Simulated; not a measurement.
# Pd4Dy2Mg5Te5, PBE: a self-consistent calculation at fixed positions

Program: an electronic-structure code (development build), plane waves with its own PAW datasets. The cell is a stack of two films. It was generated, and needn't be a real material.

## Input

Lengths are in Å, energies in eV and positions fractional. Keys for the starting density, mixing and convergence are left out.

```yaml
crystal:
  lattice:
    - [4.044589, 0.003241, 0.012489]
    - [2.01876, -4.35948, 0.052326]
    - [0.069696, -0.235803, 22.58812]
  atoms:
    - { symbol: Pd, position: [0.368423, 0.490071, 0.145852] }
    - { symbol: Pd, position: [0.23654, 0.768276, 0.349455] }
    - { symbol: Pd, position: [0.968923, 0.327401, 0.051186] }
    - { symbol: Pd, position: [0.803455, 0.612534, 0.248769] }
    - { symbol: Dy, position: [0.681333, 0.882542, 0.099302] }
    - { symbol: Dy, position: [0.527041, 0.192876, 0.295423] }
    - { symbol: Mg, position: [0.959745, 0.015514, 0.441514] }
    - { symbol: Mg, position: [0.27015, 0.369134, 0.553999] }
    - { symbol: Mg, position: [0.612216, 0.703662, 0.670954] }
    - { symbol: Mg, position: [0.963481, 0.021101, 0.790814] }
    - { symbol: Mg, position: [0.300359, 0.3585, 0.906619] }
    - { symbol: Te, position: [0.6454, 0.68526, 0.499487] }
    - { symbol: Te, position: [0.947339, 0.02432, 0.615537] }
    - { symbol: Te, position: [0.257642, 0.363415, 0.732901] }
    - { symbol: Te, position: [0.605581, 0.683347, 0.850169] }
    - { symbol: Te, position: [0.94053, 0.029918, 0.96499] }
kpoints:
  mp_grid: { grid: [5, 4, 1], shift: [0.0, 0.5, 0.0] }
magnetization:
  spin_polarized: false
scf:
  occupations: { method: fermi_dirac }
  lower_state_search: "off"
hamiltonian:
  pseudopotentials: { kind: paw }
  xc: pbe
basis:
  ecutwfc: 420
```

## Result

- Free energy: -93619.1905 eV per cell, -5851.1994 eV per atom (its zero depends on the PAW datasets)
- Energy extrapolated to zero smearing: -93618.2977 eV per cell
- Valence electrons: 242
- k-points at the start of the run: 10
- Spin: not polarised

Electrons near each atom are the smooth valence density's integral over a sphere (radii in Å: Pd 1.40, Dy 1.40, Mg 1.40, Te 1.40). The spheres may overlap, only waves up to 11 Å⁻¹ are summed, and the values aren't ionic charges.

| Atom | Electrons |
|---|---|
| Pd 1 | 17.15 |
| Pd 2 | 17.23 |
| Pd 3 | 17.34 |
| Pd 4 | 17.14 |
| Dy 5 | 17.94 |
| Dy 6 | 17.90 |
| Mg 7 | 8.98 |
| Mg 8 | 8.98 |
| Mg 9 | 8.95 |
| Mg 10 | 8.93 |
| Mg 11 | 8.97 |
| Te 12 | 14.27 |
| Te 13 | 14.28 |
| Te 14 | 14.27 |
| Te 15 | 14.29 |
| Te 16 | 14.26 |

Long-wave Fourier components of the smooth valence density, as its integral over the cell times exp(-iG·r), in electrons:

| h k l | d, Å | Re | Im |
|---|---|---|---|
| 0 0 1 | 22.584 | 10.9 | -16.8 |
| 0 0 2 | 11.292 | -7.52 | -10.1 |
| 0 0 3 | 7.528 | 6.19 | -1.15 |
| 0 0 4 | 5.646 | -4.81 | -30.0 |
| 0 0 5 | 4.517 | -37.8 | -1.54 |
| 0 1 0 | 4.360 | -4.38 | 8.78 |
| 0 1 1 | 4.298 | 3.27 | -7.71 |
| 0 1 -1 | 4.265 | -16.4 | -24.0 |
| 0 1 2 | 4.097 | 9.98 | 6.94 |
| 0 1 -2 | 4.039 | 25.8 | -16.8 |
| 0 1 3 | 3.808 | 30.4 | -26.8 |
| 0 0 6 | 3.764 | -5.35 | 22.3 |
| 0 1 -3 | 3.739 | 20.7 | -12.0 |
| 1 0 0 | 3.671 | 0.03 | 13.3 |

This state isn't known to be the ground state.
